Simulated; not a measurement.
# NiO, PBE +U: a self-consistent calculation at fixed positions

Program: an electronic-structure code (development build), plane waves with its own PAW datasets. The cell is a known structure type with other elements put in, at an estimated volume. It was generated, and needn't be a real material.

## Input

Lengths are in Å, energies in eV and positions fractional. Keys for the starting density, mixing and convergence are left out.

```yaml
crystal:
  lattice:
    - [0.0, 2.12027246, 2.12027246]
    - [2.12027246, 0.0, 2.12027246]
    - [2.12027246, 2.12027246, 0.0]
  atoms:
    - { symbol: Ni, position: [0.0, 0.0, 0.0], spin: 2.0 }
    - { symbol: O, position: [0.5, 0.5, 0.5] }
kpoints:
  mp_grid: { grid: [7, 7, 7], shift: [0.0, 0.0, 0.0] }
magnetization:
  spin_polarized: true
scf:
  occupations: { method: fermi_dirac, width: 0.0267 }
hamiltonian:
  pseudopotentials: { kind: paw }
  xc: pbe
  hubbard:
    projectors: all-electron-ortho-atomic
    sites: [{ species: Ni, l: d, u_eff: 2.02 }]
basis:
  ecutwfc: 420
```

## Result

- Free energy: -6405.3042 eV per cell, -3202.6521 eV per atom (its zero depends on the PAW datasets)
- Energy extrapolated to zero smearing: -6405.3042 eV per cell
- Valence electrons: 24
- k-points at the start of the run: 20
- Spin: collinear
- Total spin moment of the cell: about 2.0 μB

Electrons near each atom are the smooth valence density's integral over a sphere (radii in Å: Ni 1.38, O 0.95). The spheres may overlap, only waves up to 11 Å⁻¹ are summed, and the values aren't ionic charges. The spin moments are the program's own, from other spheres that don't overlap.

| Atom | Electrons | Spin moment, μB |
|---|---|---|
| Ni 1 | 17.44 | 1.64 |
| O 2 | 5.67 | 0.30 |

Eigenvalues of the Hubbard occupation matrices (spin up; spin down):

- Ni 1 3d: 1.00 1.00 1.00 1.00 1.00; 0.18 0.18 0.99 0.99 0.99

Long-wave Fourier components of the smooth valence density, as its integral over the cell times exp(-iG·r), in electrons:

| h k l | d, Å | Re | Im |
|---|---|---|---|
| 0 0 1 | 2.448 | 8.28 | 0.00 |
| 0 1 0 | 2.448 | 8.28 | 0.00 |
| 1 0 0 | 2.448 | 8.28 | 0.00 |
| 1 1 1 | 2.448 | 8.28 | 0.00 |
| 0 1 1 | 2.120 | 14.2 | 0.00 |
| 1 0 1 | 2.120 | 14.2 | 0.00 |
| 1 1 0 | 2.120 | 14.2 | 0.00 |
| 0 1 -1 | 1.499 | 9.66 | 0.00 |
| 1 0 -1 | 1.499 | 9.66 | 0.00 |
| 1 1 2 | 1.499 | 9.66 | 0.00 |
| 1 2 1 | 1.499 | 9.66 | 0.00 |
| 1 -1 0 | 1.499 | 9.66 | 0.00 |
| 2 1 1 | 1.499 | 9.66 | 0.00 |
| 0 1 2 | 1.279 | 5.11 | 0.00 |

This state isn't known to be the ground state.
